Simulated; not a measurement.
# Sc2Y2Cd2S6, a composed functional: a self-consistent calculation at fixed positions

Program: an electronic-structure code (development build), plane waves with its own PAW datasets. The cell is a known structure type with other elements put in, then strained and with its atoms displaced. It was generated, and needn't be a real material.

## Input

Lengths are in Å, energies in eV and positions fractional. Keys for the starting density, mixing and convergence are left out.

```yaml
crystal:
  lattice:
    - [3.695691, -0.109176, -0.025095]
    - [2.051576, -7.257463, 0.068057]
    - [0.065504, 0.11275, -10.359522]
  atoms:
    - { symbol: Sc, position: [0.750907, 0.508834, 0.75471] }
    - { symbol: Sc, position: [0.195374, 0.489392, 0.244361] }
    - { symbol: "Y", position: [0.986411, 0.991769, 0.9929] }
    - { symbol: "Y", position: [0.058749, 0.016849, 0.50714] }
    - { symbol: Cd, position: [0.442421, 0.060243, 0.756087] }
    - { symbol: Cd, position: [0.599682, 0.935892, 0.265924] }
    - { symbol: S, position: [0.415175, 0.206617, 0.969354] }
    - { symbol: S, position: [0.596643, 0.787626, 0.453369] }
    - { symbol: S, position: [0.59189, 0.768527, 0.040063] }
    - { symbol: S, position: [0.464129, 0.229903, 0.544261] }
    - { symbol: S, position: [0.063415, 0.866735, 0.736219] }
    - { symbol: S, position: [0.942426, 0.115173, 0.251788] }
kpoints:
  mp_grid: { grid: [5, 3, 2], shift: [0.0, 0.0, 0.0] }
magnetization:
  spin_polarized: false
scf:
  occupations: { method: fermi_dirac }
  lower_state_search: "off"
hamiltonian:
  pseudopotentials: { kind: paw }
  xc:
    exchange: { pbe: { weight: 1.0, kappa: 0.556, mu: 0.2722 } }
    correlation: lyp
basis:
  ecutwfc: 420
```

## Result

- Free energy: -34058.8018 eV per cell, -2838.2335 eV per atom (its zero depends on the PAW datasets)
- Energy extrapolated to zero smearing: -34058.6201 eV per cell
- Valence electrons: 120
- k-points at the start of the run: 16
- Spin: not polarised

Electrons near each atom are the smooth valence density's integral over a sphere (radii in Å: Sc 1.40, Y 1.40, Cd 1.40, S 1.32). The spheres may overlap, only waves up to 11 Å⁻¹ are summed, and the values aren't ionic charges.

| Atom | Electrons |
|---|---|
| Sc 1 | 9.25 |
| Sc 2 | 9.24 |
| Y 3 | 9.36 |
| Y 4 | 9.46 |
| Cd 5 | 19.19 |
| Cd 6 | 19.39 |
| S 7 | 5.63 |
| S 8 | 5.67 |
| S 9 | 5.49 |
| S 10 | 5.57 |
| S 11 | 5.63 |
| S 12 | 5.75 |

Long-wave Fourier components of the smooth valence density, as its integral over the cell times exp(-iG·r), in electrons:

| h k l | d, Å | Re | Im |
|---|---|---|---|
| 0 0 1 | 10.357 | -0.89 | 0.56 |
| 0 1 0 | 7.192 | 44.8 | 0.28 |
| 0 1 -1 | 5.971 | -12.1 | -0.19 |
| 0 1 1 | 5.846 | 8.62 | 0.88 |
| 0 0 2 | 5.178 | -27.8 | 3.53 |
| 0 1 -2 | 4.248 | -0.76 | -5.22 |
| 0 1 2 | 4.158 | -3.43 | 3.15 |
| 1 1 0 | 3.626 | -23.0 | 1.84 |
| 0 2 0 | 3.596 | 35.4 | -0.34 |
| 1 0 0 | 3.526 | -16.9 | 3.34 |
| 0 0 3 | 3.452 | 3.09 | 0.60 |
| 1 1 1 | 3.431 | 11.1 | 4.88 |
| 0 2 -1 | 3.421 | -16.9 | -1.91 |
| 1 1 -1 | 3.414 | -10.8 | -0.60 |

This state isn't known to be the ground state.
